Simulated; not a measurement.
# Sr4Bi2, r2SCAN: a self-consistent calculation at fixed positions

Program: an electronic-structure code (development build), plane waves with its own PAW datasets. The cell matches entry 9008355 of the Crystallography Open Database, at 1.020 times its volume per atom.

## Input

Lengths are in Å, energies in eV and positions fractional. Keys for the starting density, mixing and convergence are left out.

```yaml
crystal:
  lattice:
    - [0.0, 5.04342, 0.0]
    - [5.04342, 0.0, 0.0]
    - [2.52171, 2.52171, -8.898969]
  atoms:
    - { symbol: Sr, position: [0.5, 0.0, 0.0] }
    - { symbol: Sr, position: [0.0, 0.5, 0.0] }
    - { symbol: Sr, position: [0.329, 0.329, 0.342] }
    - { symbol: Sr, position: [0.671, 0.671, 0.658] }
    - { symbol: Bi, position: [0.138, 0.138, 0.724] }
    - { symbol: Bi, position: [0.862, 0.862, 0.276] }
kpoints:
  mp_grid: { grid: [4, 4, 2], shift: [0.0, 0.0, 0.0] }
magnetization:
  spin_polarized: false
scf:
  occupations: { method: cold, width: 0.1456 }
  lower_state_search: "off"
hamiltonian:
  pseudopotentials: { kind: paw }
  xc: r2scan
basis:
  ecutwfc: 500
```

## Result

- Free energy: -39048.1481 eV per cell, -6508.0247 eV per atom (its zero depends on the PAW datasets)
- Energy extrapolated to zero smearing: -39048.1505 eV per cell
- Valence electrons: 70
- k-points at the start of the run: 14
- Spin: not polarised

Electrons near each atom are the smooth valence density's integral over a sphere (radii in Å: Sr 1.40, Bi 1.40). The spheres may overlap, only waves up to 11 Å⁻¹ are summed, and the values aren't ionic charges.

| Atom | Electrons |
|---|---|
| Sr 1 | 8.06 |
| Sr 2 | 8.06 |
| Sr 3 | 7.98 |
| Sr 4 | 7.98 |
| Bi 5 | 13.01 |
| Bi 6 | 13.01 |

Long-wave Fourier components of the smooth valence density, as the integral over the cell of the density times exp(-iG·r), in electrons:

| h k l | d, Å | Re | Im |
|---|---|---|---|
| 0 0 1 | 8.899 | 3.64 | 0.00 |
| 0 1 0 | 4.852 | 8.29 | 0.00 |
| 0 1 1 | 4.852 | 8.29 | 0.00 |
| 1 0 0 | 4.852 | 8.29 | 0.00 |
| 1 0 1 | 4.852 | 8.29 | 0.00 |
| 0 0 2 | 4.449 | -13.0 | 0.00 |
| 0 1 2 | 3.843 | -5.70 | 0.00 |
| 0 1 -1 | 3.843 | -5.71 | 0.00 |
| 1 0 2 | 3.843 | -5.70 | 0.00 |
| 1 0 -1 | 3.843 | -5.71 | 0.00 |
| 1 1 1 | 3.566 | 19.0 | 0.00 |
| 1 -1 0 | 3.566 | 19.0 | 0.00 |
| 1 1 0 | 3.310 | -18.5 | 0.00 |
| 1 1 2 | 3.310 | -18.6 | 0.00 |

This state isn't known to be the ground state.
